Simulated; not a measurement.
# In2Yb4, PBE with spin-orbit coupling: a self-consistent calculation at fixed positions

Program: an electronic-structure code (development build), plane waves with its own PAW datasets. The cell is a known structure type with other elements put in, at an estimated volume. It was generated, and needn't be a real material.

## Input

Lengths are in Å, energies in eV and positions fractional. Keys for the starting density, mixing and convergence are left out.

```yaml
crystal:
  lattice:
    - [2.583925, 4.475484, 0.0]
    - [-2.583925, 4.475484, 0.0]
    - [0.0, 0.0, 6.436933]
  atoms:
    - { symbol: In, position: [0.3333, 0.3334, 0.25] }
    - { symbol: In, position: [0.6666, 0.6667, 0.75] }
    - { symbol: Yb, position: [0.3333, 0.3334, 0.75], spin: 1, spin_axis: [0.0, 0.0, 1.0] }
    - { symbol: Yb, position: [0.6666, 0.6667, 0.25], spin: 1, spin_axis: [0.0, 0.0, 1.0] }
    - { symbol: Yb, position: [0.0, 0.0, 0.0], spin: 1, spin_axis: [0.0, 0.0, 1.0] }
    - { symbol: Yb, position: [0.0, 0.0, 0.5], spin: 1, spin_axis: [0.0, 0.0, 1.0] }
kpoints:
  mp_grid: { grid: [4, 4, 3], shift: [0.0, 0.0, 0.0] }
magnetization:
  noncollinear: true
  spin_orbit: true
scf:
  occupations: { method: fermi_dirac }
hamiltonian:
  pseudopotentials: { kind: paw_fr }
  xc: pbe
basis:
  ecutwfc: 420
```

## Result

- Free energy: -66445.2848 eV per cell, -11074.2141 eV per atom (its zero depends on the PAW datasets)
- Energy extrapolated to zero smearing: -66445.0168 eV per cell
- Valence electrons: 122
- k-points at the start of the run: 20
- Spin: spinor wavefunctions, with every site's spin moment under 0.01 μB

Electrons near each atom are the smooth valence density's integral over a sphere (radii in Å: In 1.40, Yb 1.40). The spheres may overlap, only waves up to 11 Å⁻¹ are summed, and the values aren't ionic charges.

| Atom | Electrons |
|---|---|
| In 1 | 11.68 |
| In 2 | 11.68 |
| Yb 3 | 22.11 |
| Yb 4 | 22.11 |
| Yb 5 | 22.07 |
| Yb 6 | 22.07 |

Long-wave Fourier components of the smooth valence density, as its integral over the cell times exp(-iG·r), in electrons:

| h k l | d, Å | Re | Im |
|---|---|---|---|
| 0 1 0 | 4.476 | 9.69 | 0.01 |
| 1 0 0 | 4.476 | 9.69 | -0.01 |
| 1 1 0 | 4.476 | 9.71 | 0.00 |
| 0 1 1 | 3.675 | 16.1 | -0.01 |
| 0 1 -1 | 3.675 | -16.1 | 0.01 |
| 1 0 1 | 3.675 | 16.1 | 0.01 |
| 1 0 -1 | 3.675 | -16.1 | -0.01 |
| 1 1 1 | 3.675 | -16.1 | 0.00 |
| 1 1 -1 | 3.675 | 16.1 | 0.00 |
| 0 0 2 | 3.219 | -16.2 | 0.00 |
| 0 1 2 | 2.613 | 51.5 | -0.01 |
| 0 1 -2 | 2.613 | 51.5 | -0.01 |
| 1 0 2 | 2.613 | 51.5 | 0.01 |
| 1 0 -2 | 2.613 | 51.5 | 0.01 |

This state isn't known to be the ground state.
